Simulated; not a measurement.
# Mo6Te8, a composed functional: a self-consistent calculation at fixed positions

Program: an electronic-structure code (development build), plane waves with its own PAW datasets. The cell is a slab in vacuum. It was generated, and needn't be a real material.

## Input

Lengths are in Å, energies in eV and positions fractional. Keys for the starting density, mixing and convergence are left out.

```yaml
crystal:
  lattice:
    - [9.784078, 0.0, 0.0]
    - [-0.332691, -7.076381, 0.0]
    - [0.0, 0.0, 20.88352468]
  atoms:
    - { symbol: Mo, position: [0.265247, 0.250175, 0.46799946] }
    - { symbol: Mo, position: [0.415193, 0.958058, 0.45734853] }
    - { symbol: Mo, position: [0.35732, 0.075016, 0.57127129] }
    - { symbol: Mo, position: [0.232761, 0.74435, 0.5288256] }
    - { symbol: Mo, position: [0.075215, 0.04922, 0.54309188] }
    - { symbol: Mo, position: [0.149113, 0.908078, 0.42486532] }
    - { symbol: Te, position: [0.542016, 0.290327, 0.49710435] }
    - { symbol: Te, position: [0.961867, 0.710033, 0.4953166] }
    - { symbol: Te, position: [0.307158, 0.616449, 0.41035651] }
    - { symbol: Te, position: [0.678852, 0.869692, 0.40701942] }
    - { symbol: Te, position: [0.994965, 0.243702, 0.43583024] }
    - { symbol: Te, position: [0.189968, 0.3777, 0.59079502] }
    - { symbol: Te, position: [0.827768, 0.121596, 0.59298059] }
    - { symbol: Te, position: [0.503181, 0.755072, 0.56069182] }
kpoints:
  mp_grid: { grid: [2, 3, 1], shift: [0.5, 0.0, 0.0] }
magnetization:
  spin_polarized: false
scf:
  occupations: { method: fermi_dirac, width: 0.0248 }
  lower_state_search: "off"
hamiltonian:
  pseudopotentials: { kind: paw }
  xc: { exchange: { pbe: 0.86, slater: 0.14 }, correlation: pbe }
efield:
  axis: 3
  dipole_correction: true
basis:
  ecutwfc: 420
```

## Result

- Free energy: -85199.2144 eV per cell, -6085.6582 eV per atom (its zero depends on the PAW datasets)
- Energy extrapolated to zero smearing: -85199.1931 eV per cell
- Valence electrons: 212
- k-points at the start of the run: 3
- Spin: not polarised

Electrons near each atom are the smooth valence density's integral over a sphere (radii in Å: Mo 1.40, Te 1.40). The spheres may overlap, only waves up to 11 Å⁻¹ are summed, and the values aren't ionic charges.

| Atom | Electrons |
|---|---|
| Mo 1 | 12.76 |
| Mo 2 | 12.82 |
| Mo 3 | 12.72 |
| Mo 4 | 12.78 |
| Mo 5 | 12.71 |
| Mo 6 | 12.75 |
| Te 7 | 14.11 |
| Te 8 | 14.13 |
| Te 9 | 14.23 |
| Te 10 | 13.94 |
| Te 11 | 14.10 |
| Te 12 | 14.17 |
| Te 13 | 13.98 |
| Te 14 | 14.13 |

Long-wave Fourier components of the smooth valence density, as its integral over the cell times exp(-iG·r), in electrons:

| h k l | d, Å | Re | Im |
|---|---|---|---|
| 0 0 1 | 20.884 | -192 | -1.51 |
| 0 0 2 | 10.442 | 140 | 2.65 |
| 1 0 0 | 9.773 | 1.02 | -52.3 |
| 1 0 1 | 8.852 | -1.01 | 50.1 |
| 1 0 -1 | 8.852 | -0.33 | 47.4 |
| 1 0 2 | 7.135 | 0.36 | -39.9 |
| 1 0 -2 | 7.135 | -0.81 | -38.0 |
| 0 1 0 | 7.076 | 37.8 | 0.75 |
| 0 0 3 | 6.961 | -73.3 | -3.18 |
| 0 1 1 | 6.702 | -20.9 | -0.24 |
| 0 1 -1 | 6.702 | -47.6 | -1.26 |
| 1 -1 0 | 5.864 | -0.31 | 20.9 |
| 0 1 2 | 5.858 | 4.81 | -0.23 |
| 0 1 -2 | 5.858 | 44.1 | 1.74 |

This state isn't known to be the ground state.
